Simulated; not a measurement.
# BiKS2, a composed functional: a self-consistent calculation at fixed positions

Program: an electronic-structure code (development build), plane waves with its own PAW datasets. The cell is strained, with displaced atoms. It was generated, and needn't be a real material.

## Input

Lengths are in Å, energies in eV and positions fractional. Keys for the starting density, mixing and convergence are left out.

```yaml
crystal:
  lattice:
    - [2.047959, 3.518421, 0.051455]
    - [-2.057159, 3.523733, 0.044004]
    - [0.016354, -2.249093, 7.206822]
  atoms:
    - { symbol: Bi, position: [0.00228, 0.000783, 0.97807] }
    - { symbol: K, position: [0.549691, 0.472638, 0.495061] }
    - { symbol: S, position: [0.690219, 0.751219, 0.214363] }
    - { symbol: S, position: [0.270411, 0.24993, 0.779044] }
kpoints:
  mp_grid: { grid: [3, 3, 2], shift: [0, 0, 0] }
magnetization:
  spin_polarized: false
scf:
  occupations: { method: fermi_dirac }
hamiltonian:
  pseudopotentials: { kind: paw }
  xc: { exchange: pbe, correlation: pbe, exx: { coeff: 0.435 } }
basis:
  ecutwfc: 420
```

## Result

The hybrid ran on the mesh above. Its free energy and density were then corrected to a 5×5×3 mesh, by adding the change that a PBE run showed between the two meshes.

- Free energy: -15747.0678 eV per cell, -3936.7669 eV per atom (its zero depends on the PAW datasets)
- Valence electrons: 36
- k-points at the start of the run: 10
- Spin: not polarised

Electrons near each atom are the smooth valence density's integral over a sphere (radii in Å: Bi 1.40, K 1.40, S 1.32). The spheres may overlap, only waves up to 11 Å⁻¹ are summed, and the values aren't ionic charges.

| Atom | Electrons |
|---|---|
| Bi 1 | 12.55 |
| K 2 | 7.88 |
| S 3 | 5.30 |
| S 4 | 5.38 |

Long-wave Fourier components of the smooth valence density, as the integral over the cell of the density times exp(-iG·r), in electrons:

| h k l | d, Å | Re | Im |
|---|---|---|---|
| 0 0 1 | 7.237 | 7.18 | 1.52 |
| 0 0 2 | 3.618 | 8.27 | 2.59 |
| 0 1 0 | 3.510 | 3.40 | -1.03 |
| 1 0 0 | 3.505 | 1.86 | 1.45 |
| 1 1 -1 | 3.460 | 3.50 | -0.34 |
| 1 1 0 | 3.375 | 8.07 | -1.70 |
| 0 1 -1 | 3.364 | 7.87 | -0.29 |
| 1 0 -1 | 3.351 | 7.49 | -3.84 |
| 1 0 1 | 2.990 | 17.3 | 0.28 |
| 0 1 1 | 2.986 | 17.9 | 2.14 |
| 1 1 -2 | 2.917 | 17.1 | -2.77 |
| 1 1 1 | 2.771 | 0.53 | 1.09 |
| 0 1 -2 | 2.735 | 0.45 | -2.39 |
| 1 0 -2 | 2.722 | 1.78 | -0.38 |

This state isn't known to be the ground state.
